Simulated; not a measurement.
# Co2H2Pd2, r2SCAN: a self-consistent calculation at fixed positions

Program: an electronic-structure code (development build), plane waves with its own PAW datasets. The cell is a known structure type with other elements put in, then strained and with its atoms displaced. It was generated, and needn't be a real material.

## Input

Lengths are in Å, energies in eV and positions fractional. Keys for the starting density, mixing and convergence are left out.

```yaml
crystal:
  lattice:
    - [3.148456, -0.018129, -0.079774]
    - [-0.018129, 3.143164, 0.02827]
    - [-0.142127, 0.050366, 5.484186]
  atoms:
    - { symbol: Co, position: [0.007744, 0.498537, 0.145612] }
    - { symbol: Co, position: [0.487213, 0.008249, 0.851947] }
    - { symbol: H, position: [0.995663, 0.998978, 0.998] }
    - { symbol: H, position: [0.498209, 0.503783, 0.007522] }
    - { symbol: Pd, position: [0.993275, 0.509041, 0.689964] }
    - { symbol: Pd, position: [0.500135, 0.998815, 0.299358] }
kpoints:
  mp_grid: { grid: [6, 6, 4], shift: [0.0, 0.0, 0.5] }
magnetization:
  spin_polarized: false
scf:
  occupations: { method: fermi_dirac }
  lower_state_search: "off"
hamiltonian:
  pseudopotentials: { kind: paw }
  xc: r2scan
basis:
  ecutwfc: 500
```

## Result

- Free energy: -24263.1717 eV per cell, -4043.8619 eV per atom (its zero depends on the PAW datasets)
- Energy extrapolated to zero smearing: -24263.0661 eV per cell
- Valence electrons: 72
- k-points at the start of the run: 72
- Spin: not polarised

Electrons near each atom are the smooth valence density's integral over a sphere (radii in Å: Co 1.39, H 0.66, Pd 1.40). The spheres may overlap, only waves up to 11 Å⁻¹ are summed, and the values aren't ionic charges.

| Atom | Electrons |
|---|---|
| Co 1 | 17.46 |
| Co 2 | 17.39 |
| H 3 | 0.72 |
| H 4 | 0.72 |
| Pd 5 | 17.50 |
| Pd 6 | 17.55 |

Long-wave Fourier components of the smooth valence density, as its integral over the cell times exp(-iG·r), in electrons:

| h k l | d, Å | Re | Im |
|---|---|---|---|
| 0 0 1 | 5.478 | 9.73 | -0.24 |
| 1 0 0 | 3.145 | 0.02 | -1.14 |
| 1 0 -1 | 2.790 | -0.41 | -2.47 |
| 0 1 1 | 2.747 | 0.44 | -1.82 |
| 0 0 2 | 2.739 | -22.0 | -1.26 |
| 0 1 -1 | 2.705 | 0.59 | 0.37 |
| 1 0 1 | 2.669 | -0.60 | -0.04 |
| 1 -1 0 | 2.235 | -37.1 | -1.53 |
| 1 1 0 | 2.211 | -36.9 | 0.19 |
| 1 0 -2 | 2.120 | 0.46 | 29.5 |
| 1 -1 -1 | 2.106 | -8.16 | -0.31 |
| 0 1 2 | 2.083 | -0.29 | 28.9 |
| 1 1 -1 | 2.067 | -6.24 | -0.02 |
| 0 1 -2 | 2.047 | -1.61 | -28.7 |

This state isn't known to be the ground state.
